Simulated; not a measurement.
# Bi2P2O8, PBE: a self-consistent calculation at fixed positions

Program: an electronic-structure code (development build), plane waves with its own PAW datasets. The cell is a slab in vacuum. It was generated, and needn't be a real material.

## Input

Lengths are in Å, energies in eV and positions fractional. Keys for the starting density, mixing and convergence are left out.

```yaml
crystal:
  lattice:
    - [5.213287, 0.0, 0.0]
    - [2.389817, -6.203929, 0.0]
    - [0.0, 0.0, 11.991219]
  atoms:
    - { symbol: Bi, position: [0.422442, 0.206566, 0.256516] }
    - { symbol: Bi, position: [0.163035, 0.752113, 0.356685] }
    - { symbol: P, position: [0.965867, 0.065068, 0.077381] }
    - { symbol: P, position: [0.703197, 0.630911, 0.173447] }
    - { symbol: O, position: [0.164031, 0.988561, 0.191562] }
    - { symbol: O, position: [0.976653, 0.470857, 0.143645] }
    - { symbol: O, position: [0.892281, 0.878404, 0.033529] }
    - { symbol: O, position: [0.546491, 0.541406, 0.25827] }
    - { symbol: O, position: [0.496486, 0.690938, 0.05591] }
    - { symbol: O, position: [0.662772, 0.244029, 0.095892] }
    - { symbol: O, position: [0.755008, 0.833582, 0.211374] }
    - { symbol: O, position: [0.026701, 0.425614, 0.364138] }
kpoints:
  mp_grid: { grid: [4, 3, 1], shift: [0.0, 0.5, 0.0] }
magnetization:
  spin_polarized: false
scf:
  occupations: { method: fermi_dirac }
  lower_state_search: "off"
hamiltonian:
  pseudopotentials: { kind: paw }
  xc: pbe
basis:
  ecutwfc: 420
```

## Result

- Free energy: -30835.3113 eV per cell, -2569.6093 eV per atom (its zero depends on the PAW datasets)
- Energy extrapolated to zero smearing: -30835.2163 eV per cell
- Valence electrons: 88
- k-points at the start of the run: 7
- Spin: not polarised

Electrons near each atom are the smooth valence density's integral over a sphere (radii in Å: Bi 1.40, P 1.39, O 0.95). The spheres may overlap, only waves up to 11 Å⁻¹ are summed, and the values aren't ionic charges.

| Atom | Electrons |
|---|---|
| Bi 1 | 12.46 |
| Bi 2 | 12.48 |
| P 3 | 7.26 |
| P 4 | 9.18 |
| O 5 | 5.69 |
| O 6 | 5.86 |
| O 7 | 5.71 |
| O 8 | 5.84 |
| O 9 | 5.50 |
| O 10 | 5.71 |
| O 11 | 5.83 |
| O 12 | 5.39 |

Long-wave Fourier components of the smooth valence density, as its integral over the cell times exp(-iG·r), in electrons:

| h k l | d, Å | Re | Im |
|---|---|---|---|
| 0 0 1 | 11.991 | 16.4 | -64.2 |
| 0 1 0 | 6.204 | -1.38 | 8.37 |
| 0 0 2 | 5.996 | -20.2 | -9.86 |
| 0 1 1 | 5.510 | 9.18 | 2.33 |
| 0 1 -1 | 5.510 | 3.90 | -3.04 |
| 1 0 0 | 4.865 | 2.68 | -0.98 |
| 1 1 0 | 4.745 | 3.20 | 5.99 |
| 1 0 1 | 4.508 | -7.11 | 16.4 |
| 1 0 -1 | 4.508 | 0.56 | 14.1 |
| 1 1 1 | 4.412 | 6.62 | -1.27 |
| 1 1 -1 | 4.412 | -1.12 | -4.51 |
| 0 1 2 | 4.311 | -2.98 | 0.28 |
| 0 1 -2 | 4.311 | 7.40 | 11.6 |
| 0 0 3 | 3.997 | 6.09 | -2.72 |

This state isn't known to be the ground state.
